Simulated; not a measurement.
# Zn2Al4O8, r2SCAN: a self-consistent calculation at fixed positions

Program: an electronic-structure code (development build), plane waves with its own PAW datasets. The cell is a slab in vacuum. It was generated, and needn't be a real material.

## Input

Lengths are in Å, energies in eV and positions fractional. Keys for the starting density, mixing and convergence are left out.

```yaml
crystal:
  lattice:
    - [5.580407, 0.0, 0.0]
    - [2.747383, -4.801194, 0.0]
    - [0.0, 0.0, 20.56015346]
  atoms:
    - { symbol: Zn, position: [0.351951, 0.377774, 0.55383925] }
    - { symbol: Zn, position: [0.023326, 0.054931, 0.49691234] }
    - { symbol: Al, position: [0.534298, 0.531982, 0.41354915] }
    - { symbol: Al, position: [0.024425, 0.543335, 0.41342104] }
    - { symbol: Al, position: [0.524893, 0.036364, 0.41833702] }
    - { symbol: Al, position: [0.698799, 0.708736, 0.52464061] }
    - { symbol: O, position: [0.562861, 0.547829, 0.58150724] }
    - { symbol: O, position: [0.399427, 0.847633, 0.46715855] }
    - { symbol: O, position: [0.544272, 0.996921, 0.58100316] }
    - { symbol: O, position: [0.000493, 0.042032, 0.58657896] }
    - { symbol: O, position: [0.996782, 0.532278, 0.57725107] }
    - { symbol: O, position: [0.844866, 0.839499, 0.46582719] }
    - { symbol: O, position: [0.362095, 0.357966, 0.46235142] }
    - { symbol: O, position: [0.843231, 0.402559, 0.47184761] }
kpoints:
  mp_grid: { grid: [4, 4, 1], shift: [0.5, 0.5, 0.0] }
magnetization:
  spin_polarized: false
scf:
  occupations: { method: fermi_dirac }
  lower_state_search: "off"
hamiltonian:
  pseudopotentials: { kind: paw }
  xc: r2scan
efield:
  axis: 3
  dipole_correction: true
basis:
  ecutwfc: 500
```

## Result

- Free energy: -13356.1046 eV per cell, -954.0075 eV per atom (its zero depends on the PAW datasets)
- Energy extrapolated to zero smearing: -13355.9898 eV per cell
- Valence electrons: 84
- k-points at the start of the run: 8
- Spin: not polarised

Electrons near each atom are the smooth valence density's integral over a sphere (radii in Å: Zn 1.40, Al 1.40, O 0.95). The spheres may overlap, only waves up to 11 Å⁻¹ are summed, and the values aren't ionic charges.

| Atom | Electrons |
|---|---|
| Zn 1 | 12.38 |
| Zn 2 | 12.53 |
| Al 3 | 2.80 |
| Al 4 | 2.96 |
| Al 5 | 3.43 |
| Al 6 | 4.93 |
| O 7 | 5.49 |
| O 8 | 5.94 |
| O 9 | 5.53 |
| O 10 | 5.29 |
| O 11 | 5.59 |
| O 12 | 5.98 |
| O 13 | 5.91 |
| O 14 | 5.96 |

Long-wave Fourier components of the smooth valence density, as its integral over the cell times exp(-iG·r), in electrons:

| h k l | d, Å | Re | Im |
|---|---|---|---|
| 0 0 1 | 20.560 | -77.4 | 6.70 |
| 0 0 2 | 10.280 | 59.9 | -11.6 |
| 0 0 3 | 6.853 | -37.3 | 12.9 |
| 0 0 4 | 5.140 | 15.8 | -9.27 |
| 1 0 0 | 4.843 | 0.79 | -2.38 |
| 1 1 0 | 4.806 | 0.75 | 1.86 |
| 0 1 0 | 4.801 | -1.29 | -5.48 |
| 1 0 1 | 4.714 | -0.40 | 1.86 |
| 1 0 -1 | 4.714 | -2.30 | 3.12 |
| 1 1 1 | 4.680 | -2.62 | -1.27 |
| 1 1 -1 | 4.680 | 0.27 | -1.78 |
| 0 1 1 | 4.675 | 2.66 | 4.19 |
| 0 1 -1 | 4.675 | -1.25 | 6.51 |
| 1 0 2 | 4.381 | 0.86 | -1.23 |

This state isn't known to be the ground state.
